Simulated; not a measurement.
# Cs2Lu2Cd2Te5, a composed functional: a self-consistent calculation at fixed positions

Program: an electronic-structure code (development build), plane waves with its own PAW datasets. The cell is a crystal's, with a point defect. It was generated, and needn't be a real material.

## Input

Lengths are in Å, energies in eV and positions fractional. Keys for the starting density, mixing and convergence are left out.

```yaml
crystal:
  lattice:
    - [4.353923, -0.05329, 0.075098]
    - [2.277935, -8.309294, -0.092731]
    - [-0.197241, -0.180586, -11.448222]
  atoms:
    - { symbol: Cs, position: [0.750021, 0.498179, 0.276448] }
    - { symbol: Cs, position: [0.207453, 0.503766, 0.736461] }
    - { symbol: Lu, position: [0.970059, 0.045748, 0.465965] }
    - { symbol: Lu, position: [0.060711, 0.973526, 0.018405] }
    - { symbol: Cd, position: [0.411941, 0.100884, 0.218442] }
    - { symbol: Cd, position: [0.505054, 0.924511, 0.757508] }
    - { symbol: Te, position: [0.307472, 0.253894, 0.441061] }
    - { symbol: Te, position: [0.630777, 0.757086, 0.942883] }
    - { symbol: Te, position: [0.330144, 0.254006, 0.016879] }
    - { symbol: Te, position: [0.012232, 0.85192, 0.230661] }
    - { symbol: Te, position: [0.960826, 0.137687, 0.763194] }
kpoints:
  mp_grid: { grid: [4, 2, 2], shift: [0.0, 0.0, 0.0] }
magnetization:
  spin_polarized: false
scf:
  occupations: { method: fermi_dirac }
  lower_state_search: "off"
hamiltonian:
  pseudopotentials: { kind: paw }
  xc: { exchange: r2scan, correlation: pbe }
basis:
  ecutwfc: 500
```

## Result

- Free energy: -92370.0017 eV per cell, -8397.2729 eV per atom (its zero depends on the PAW datasets)
- Energy extrapolated to zero smearing: -92369.9590 eV per cell
- Valence electrons: 188
- k-points at the start of the run: 12
- Spin: not polarised

Electrons near each atom are the smooth valence density's integral over a sphere (radii in Å: Cs 1.40, Lu 1.40, Cd 1.40, Te 1.40). The spheres may overlap, only waves up to 11 Å⁻¹ are summed, and the values aren't ionic charges.

| Atom | Electrons |
|---|---|
| Cs 1 | 6.73 |
| Cs 2 | 6.70 |
| Lu 3 | 22.77 |
| Lu 4 | 22.90 |
| Cd 5 | 18.80 |
| Cd 6 | 18.87 |
| Te 7 | 14.36 |
| Te 8 | 14.34 |
| Te 9 | 14.20 |
| Te 10 | 14.29 |
| Te 11 | 14.24 |

Long-wave Fourier components of the smooth valence density, as its integral over the cell times exp(-iG·r), in electrons:

| h k l | d, Å | Re | Im |
|---|---|---|---|
| 0 0 1 | 11.439 | 21.6 | -9.04 |
| 0 1 0 | 8.278 | 80.7 | -19.4 |
| 0 1 1 | 6.811 | -1.00 | 16.9 |
| 0 1 -1 | 6.606 | 18.2 | 25.2 |
| 0 0 2 | 5.719 | 2.37 | 14.0 |
| 0 1 2 | 4.778 | 6.45 | -14.5 |
| 0 1 -2 | 4.636 | 5.56 | -11.4 |
| 1 1 0 | 4.234 | -5.22 | -7.34 |
| 1 0 0 | 4.182 | 15.1 | -22.3 |
| 0 2 0 | 4.139 | 18.1 | -4.70 |
| 1 1 -1 | 4.005 | -28.3 | -4.03 |
| 1 0 -1 | 3.982 | 0.55 | 3.81 |
| 1 1 1 | 3.938 | 8.27 | -9.31 |
| 0 2 1 | 3.933 | -15.5 | 17.4 |

This state isn't known to be the ground state.
